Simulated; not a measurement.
# YbAs, r2SCAN: a self-consistent calculation at fixed positions

Program: an electronic-structure code (development build), plane waves with its own PAW datasets. The cell is a known structure type with other elements put in, at an estimated volume. It was generated, and needn't be a real material.

## Input

Lengths are in Å, energies in eV and positions fractional. Keys for the starting density, mixing and convergence are left out.

```yaml
crystal:
  lattice:
    - [0.0, 2.856991, 2.856991]
    - [2.856991, 0.0, 2.856991]
    - [2.856991, 2.856991, 0.0]
  atoms:
    - { symbol: Yb, position: [0.5, 0.5, 0.5] }
    - { symbol: As, position: [0.0, 0.0, 0.0] }
kpoints:
  mp_grid: { grid: [6, 6, 6], shift: [0.0, 0.0, 0.0] }
magnetization:
  spin_polarized: false
scf:
  occupations: { method: gaussian, width: 0.0361 }
  lower_state_search: standard
hamiltonian:
  pseudopotentials: { kind: paw }
  xc: r2scan
basis:
  ecutwfc: 500
```

## Result

- Free energy: -18673.2065 eV per cell, -9336.6033 eV per atom (its zero depends on the PAW datasets)
- Energy extrapolated to zero smearing: -18673.2058 eV per cell
- Valence electrons: 39
- k-points at the start of the run: 16
- Spin: not polarised

Electrons near each atom are the smooth valence density's integral over a sphere (radii in Å: Yb 1.40, As 1.40). The spheres may overlap, only waves up to 11 Å⁻¹ are summed, and the values aren't ionic charges.

| Atom | Electrons |
|---|---|
| Yb 1 | 22.03 |
| As 2 | 14.27 |

Long-wave Fourier components of the smooth valence density, as its integral over the cell times exp(-iG·r), in electrons:

| h k l | d, Å | Re | Im |
|---|---|---|---|
| 0 0 1 | 3.299 | -6.52 | 0.00 |
| 0 1 0 | 3.299 | -6.52 | 0.00 |
| 1 0 0 | 3.299 | -6.52 | 0.00 |
| 1 1 1 | 3.299 | -6.52 | 0.00 |
| 0 1 1 | 2.857 | 25.7 | 0.00 |
| 1 0 1 | 2.857 | 25.7 | 0.00 |
| 1 1 0 | 2.857 | 25.7 | 0.00 |
| 0 1 -1 | 2.020 | 19.2 | 0.00 |
| 1 0 -1 | 2.020 | 19.2 | 0.00 |
| 1 1 2 | 2.020 | 19.2 | 0.00 |
| 1 -1 0 | 2.020 | 19.2 | 0.00 |
| 1 2 1 | 2.020 | 19.2 | 0.00 |
| 2 1 1 | 2.020 | 19.2 | 0.00 |
| 0 1 2 | 1.723 | -3.92 | 0.00 |

This state isn't known to be the ground state.
